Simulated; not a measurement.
# P2, a composed functional: a self-consistent calculation at fixed positions

Program: an electronic-structure code (development build), plane waves with its own PAW datasets. The cell is a known structure type with other elements put in, at an estimated volume. It was generated, and needn't be a real material.

## Input

Lengths are in Å, energies in eV and positions fractional. Keys for the starting density, mixing and convergence are left out.

```yaml
crystal:
  lattice:
    - [1.760469, 3.049219, 0.0]
    - [-1.760469, 3.049219, 0.0]
    - [-1.760469, 1.016403, 3.264578]
  atoms:
    - { symbol: P, position: [0.22754, 0.54492, 0.68262] }
    - { symbol: P, position: [0.77246, 0.45508, 0.31738] }
kpoints:
  mp_grid: { grid: [6, 7, 6], shift: [0.0, 0.5, 0.0] }
magnetization:
  spin_polarized: false
scf:
  occupations: { method: fermi_dirac, width: 0.0873 }
  lower_state_search: "off"
hamiltonian:
  pseudopotentials: { kind: paw }
  xc: { exchange: { rpw86: 0.52, slater: 0.48 }, correlation: lyp }
basis:
  ecutwfc: 420
```

## Result

- Free energy: -1483.2355 eV per cell, -741.6178 eV per atom (its zero depends on the PAW datasets)
- Energy extrapolated to zero smearing: -1483.2321 eV per cell
- Valence electrons: 10
- k-points at the start of the run: 128
- Spin: not polarised

Electrons near each atom are the smooth valence density's integral over a sphere (radii in Å: P 1.39). The spheres may overlap, only waves up to 11 Å⁻¹ are summed, and the values aren't ionic charges.

| Atom | Electrons |
|---|---|
| P 1 | 4.52 |
| P 2 | 4.52 |

Long-wave Fourier components of the smooth valence density, as its integral over the cell times exp(-iG·r), in electrons:

| h k l | d, Å | Re | Im |
|---|---|---|---|
| 0 0 1 | 3.265 | -1.64 | 0.00 |
| 0 1 1 | 2.911 | 0.46 | 0.00 |
| 1 0 0 | 2.911 | 0.45 | 0.00 |
| 1 1 0 | 2.911 | 0.46 | 0.00 |
| 0 1 0 | 2.588 | -2.33 | 0.00 |
| 1 0 -1 | 2.588 | -2.32 | 0.00 |
| 1 1 1 | 2.588 | -2.33 | 0.00 |
| 0 1 2 | 1.909 | 0.33 | 0.00 |
| 1 1 -1 | 1.909 | 0.33 | 0.00 |
| 1 0 1 | 1.909 | 0.33 | 0.00 |
| 1 2 1 | 1.760 | 0.08 | 0.00 |
| 1 -1 -1 | 1.760 | 0.09 | 0.00 |
| 2 1 0 | 1.760 | 0.10 | 0.00 |
| 0 1 -1 | 1.648 | -0.11 | 0.00 |

This state isn't known to be the ground state.
